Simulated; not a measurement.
# Hf8Au4, PBE: a self-consistent calculation at fixed positions

Program: an electronic-structure code (development build), plane waves with its own PAW datasets. The cell is a slab in vacuum. It was generated, and needn't be a real material.

## Input

Lengths are in Å, energies in eV and positions fractional. Keys for the starting density, mixing and convergence are left out.

```yaml
crystal:
  lattice:
    - [6.275116, 0.0, 0.0]
    - [0.827318, -3.135432, 0.0]
    - [0.0, 0.0, 23.819528]
  atoms:
    - { symbol: Hf, position: [0.308468, 0.343792, 0.017372] }
    - { symbol: Hf, position: [0.15426, 0.442882, 0.151097] }
    - { symbol: Hf, position: [0.998575, 0.556291, 0.273873] }
    - { symbol: Hf, position: [0.850333, 0.635764, 0.413276] }
    - { symbol: Hf, position: [0.566068, 0.700191, 0.109344] }
    - { symbol: Hf, position: [0.412597, 0.809425, 0.244339] }
    - { symbol: Hf, position: [0.257701, 0.863872, 0.376935] }
    - { symbol: Hf, position: [0.106259, 0.969019, 0.50503] }
    - { symbol: Au, position: [0.911074, 0.04192, 0.063581] }
    - { symbol: Au, position: [0.769298, 0.119623, 0.194763] }
    - { symbol: Au, position: [0.660348, 0.168617, 0.327839] }
    - { symbol: Au, position: [0.480575, 0.266921, 0.453121] }
kpoints:
  mp_grid: { grid: [3, 6, 1], shift: [0.5, 0.0, 0.0] }
magnetization:
  spin_polarized: false
scf:
  occupations: { method: fermi_dirac }
  lower_state_search: "off"
hamiltonian:
  pseudopotentials: { kind: paw }
  xc: pbe
basis:
  ecutwfc: 420
```

## Result

- Free energy: -178367.6788 eV per cell, -14863.9732 eV per atom (its zero depends on the PAW datasets)
- Energy extrapolated to zero smearing: -178367.5199 eV per cell
- Valence electrons: 284
- k-points at the start of the run: 10
- Spin: not polarised

Electrons near each atom are the smooth valence density's integral over a sphere (radii in Å: Hf 1.40, Au 1.40). The spheres may overlap, only waves up to 11 Å⁻¹ are summed, and the values aren't ionic charges.

| Atom | Electrons |
|---|---|
| Hf 1 | 23.75 |
| Hf 2 | 23.90 |
| Hf 3 | 23.98 |
| Hf 4 | 23.97 |
| Hf 5 | 23.94 |
| Hf 6 | 23.94 |
| Hf 7 | 23.93 |
| Hf 8 | 23.79 |
| Au 9 | 17.84 |
| Au 10 | 18.04 |
| Au 11 | 18.00 |
| Au 12 | 17.92 |

Long-wave Fourier components of the smooth valence density, as its integral over the cell times exp(-iG·r), in electrons:

| h k l | d, Å | Re | Im |
|---|---|---|---|
| 0 0 1 | 23.820 | -11.8 | -169 |
| 0 0 2 | 11.910 | 13.3 | -1.90 |
| 0 0 3 | 7.940 | -12.3 | -49.4 |
| 1 0 0 | 6.067 | 8.40 | -24.4 |
| 0 0 4 | 5.955 | 12.5 | 2.53 |
| 1 0 1 | 5.880 | -15.4 | -1.76 |
| 1 0 -1 | 5.880 | -17.1 | -1.80 |
| 1 0 2 | 5.406 | 2.38 | -22.0 |
| 1 0 -2 | 5.406 | 7.39 | -23.2 |
| 1 0 3 | 4.821 | -3.43 | 5.83 |
| 1 0 -3 | 4.821 | -17.3 | -7.98 |
| 0 0 5 | 4.764 | -0.47 | -27.0 |
| 1 0 4 | 4.250 | 8.04 | -32.1 |
| 1 0 -4 | 4.250 | 9.35 | -21.4 |

This state isn't known to be the ground state.
